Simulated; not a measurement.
# ZnTl, PBE: a self-consistent calculation at fixed positions

Program: an electronic-structure code (development build), plane waves with its own PAW datasets. The cell is a known structure type with other elements put in, then strained and with its atoms displaced. It was generated, and needn't be a real material.

## Input

Lengths are in Å, energies in eV and positions fractional. Keys for the starting density, mixing and convergence are left out.

```yaml
crystal:
  lattice:
    - [3.560618, -0.026721, 0.00956]
    - [-0.026721, 3.631333, 0.000729]
    - [0.00956, 0.000729, 3.677793]
  atoms:
    - { symbol: Zn, position: [0.473923, 0.542737, 0.500503] }
    - { symbol: Tl, position: [0.998148, 0.006503, 0.991418] }
kpoints:
  mp_grid: { grid: [5, 5, 5], shift: [0.0, 0.0, 0.5] }
magnetization:
  spin_polarized: false
scf:
  occupations: { method: fermi_dirac }
  lower_state_search: "off"
hamiltonian:
  pseudopotentials: { kind: paw }
  xc: pbe
basis:
  ecutwfc: 420
```

## Result

- Free energy: -14762.8217 eV per cell, -7381.4109 eV per atom (its zero depends on the PAW datasets)
- Energy extrapolated to zero smearing: -14762.8144 eV per cell
- Valence electrons: 25
- k-points at the start of the run: 63
- Spin: not polarised

Electrons near each atom are the smooth valence density's integral over a sphere (radii in Å: Zn 1.40, Tl 1.40). The spheres may overlap, only waves up to 11 Å⁻¹ are summed, and the values aren't ionic charges.

| Atom | Electrons |
|---|---|
| Zn 1 | 10.96 |
| Tl 2 | 11.28 |

Long-wave Fourier components of the smooth valence density, as its integral over the cell times exp(-iG·r), in electrons:

| h k l | d, Å | Re | Im |
|---|---|---|---|
| 0 0 1 | 3.678 | -0.99 | 0.48 |
| 0 1 0 | 3.631 | -0.66 | 2.12 |
| 1 0 0 | 3.560 | -0.91 | -1.40 |
| 0 1 1 | 2.584 | 13.2 | -1.99 |
| 0 1 -1 | 2.583 | 13.1 | -2.56 |
| 1 0 1 | 2.565 | 13.2 | 1.60 |
| 1 -1 0 | 2.561 | 12.6 | 3.51 |
| 1 0 -1 | 2.551 | 13.2 | 1.03 |
| 1 1 0 | 2.523 | 13.1 | -0.95 |
| 1 -1 1 | 2.105 | -1.88 | -2.33 |
| 1 -1 -1 | 2.098 | -1.85 | -2.81 |
| 1 1 1 | 2.085 | -2.45 | 0.81 |
| 1 1 -1 | 2.077 | -2.47 | 0.33 |
| 0 0 2 | 1.839 | 9.14 | 0.31 |

This state isn't known to be the ground state.
